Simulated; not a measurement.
# Ho2In2Ag4, PBE: a self-consistent calculation at fixed positions

Program: an electronic-structure code (development build), plane waves with its own PAW datasets. The cell matches entry 1509820 of the Crystallography Open Database, at 1.046 times its volume per atom.

## Input

Lengths are in Å, energies in eV and positions fractional. Keys for the starting density, mixing and convergence are left out.

```yaml
crystal:
  lattice:
    - [3.49878635, 3.49878635, 6.99757269]
    - [6.99757269, 3.49878635, 3.49878635]
    - [3.49878635, 6.99757269, 3.49878635]
  atoms:
    - { symbol: Ho, position: [0.0, 0.0, 0.0], spin: 4.0 }
    - { symbol: Ho, position: [0.5, 0.5, 0.5], spin: -4.0 }
    - { symbol: In, position: [0.25, 0.25, 0.25], spin: 0.0 }
    - { symbol: In, position: [0.75, 0.75, 0.75], spin: 0.0 }
    - { symbol: Ag, position: [0.125, 0.125, 0.125], spin: 0.0 }
    - { symbol: Ag, position: [0.625, 0.625, 0.625], spin: 0.0 }
    - { symbol: Ag, position: [0.375, 0.375, 0.375], spin: 0.0 }
    - { symbol: Ag, position: [0.875, 0.875, 0.875], spin: 0.0 }
kpoints:
  mp_grid: { grid: [4, 4, 4], shift: [0.0, 0.0, 0.0] }
magnetization:
  spin_polarized: true
scf:
  occupations: { method: fermi_dirac, width: 0.0373 }
hamiltonian:
  pseudopotentials: { kind: paw }
  xc: pbe
basis:
  ecutwfc: 420
```

## Result

- Free energy: -64199.1506 eV per cell, -8024.8938 eV per atom (its zero depends on the PAW datasets)
- Energy extrapolated to zero smearing: -64199.1245 eV per cell
- Valence electrons: 144
- k-points at the start of the run: 36 (the crystal's symmetry wasn't imposed)
- Spin: collinear
- Total spin moment of the cell: about 0.0 μB

Electrons near each atom are the smooth valence density's integral over a sphere (radii in Å: Ho 1.40, In 1.40, Ag 1.40). The spheres may overlap, only waves up to 11 Å⁻¹ are summed, and the values aren't ionic charges. The spin moments are the program's own, from other spheres that don't overlap.

| Atom | Electrons | Spin moment, μB |
|---|---|---|
| Ho 1 | 18.88 | 3.57 |
| Ho 2 | 18.88 | -3.57 |
| In 3 | 11.46 | 0.00 |
| In 4 | 11.46 | 0.00 |
| Ag 5 | 18.10 | 0.00 |
| Ag 6 | 18.10 | 0.00 |
| Ag 7 | 18.10 | 0.00 |
| Ag 8 | 18.10 | 0.00 |

Long-wave Fourier components of the smooth valence density, as its integral over the cell times exp(-iG·r), in electrons:

| h k l | d, Å | Re | Im |
|---|---|---|---|
| 2 2 2 | 4.040 | 13.2 | 0.00 |
| 1 0 1 | 4.040 | 13.1 | 0.00 |
| 0 1 1 | 4.040 | 13.1 | 0.00 |
| 1 1 0 | 4.040 | 13.1 | 0.00 |
| 1 1 2 | 3.499 | -9.03 | 0.00 |
| 2 1 1 | 3.499 | -9.03 | 0.00 |
| 1 2 1 | 3.499 | -9.03 | 0.00 |
| 3 2 3 | 2.474 | 78.4 | 0.00 |
| 2 3 3 | 2.474 | 78.4 | 0.00 |
| 3 3 2 | 2.474 | 78.4 | 0.00 |
| 0 1 -1 | 2.474 | 78.4 | 0.00 |
| 1 -1 0 | 2.474 | 78.4 | 0.00 |
| 1 0 -1 | 2.474 | 78.4 | 0.00 |
| 3 3 4 | 2.110 | 9.81 | 0.00 |

This state isn't known to be the ground state. An open f shell has many self-consistent states, and a run often ends in a higher one.
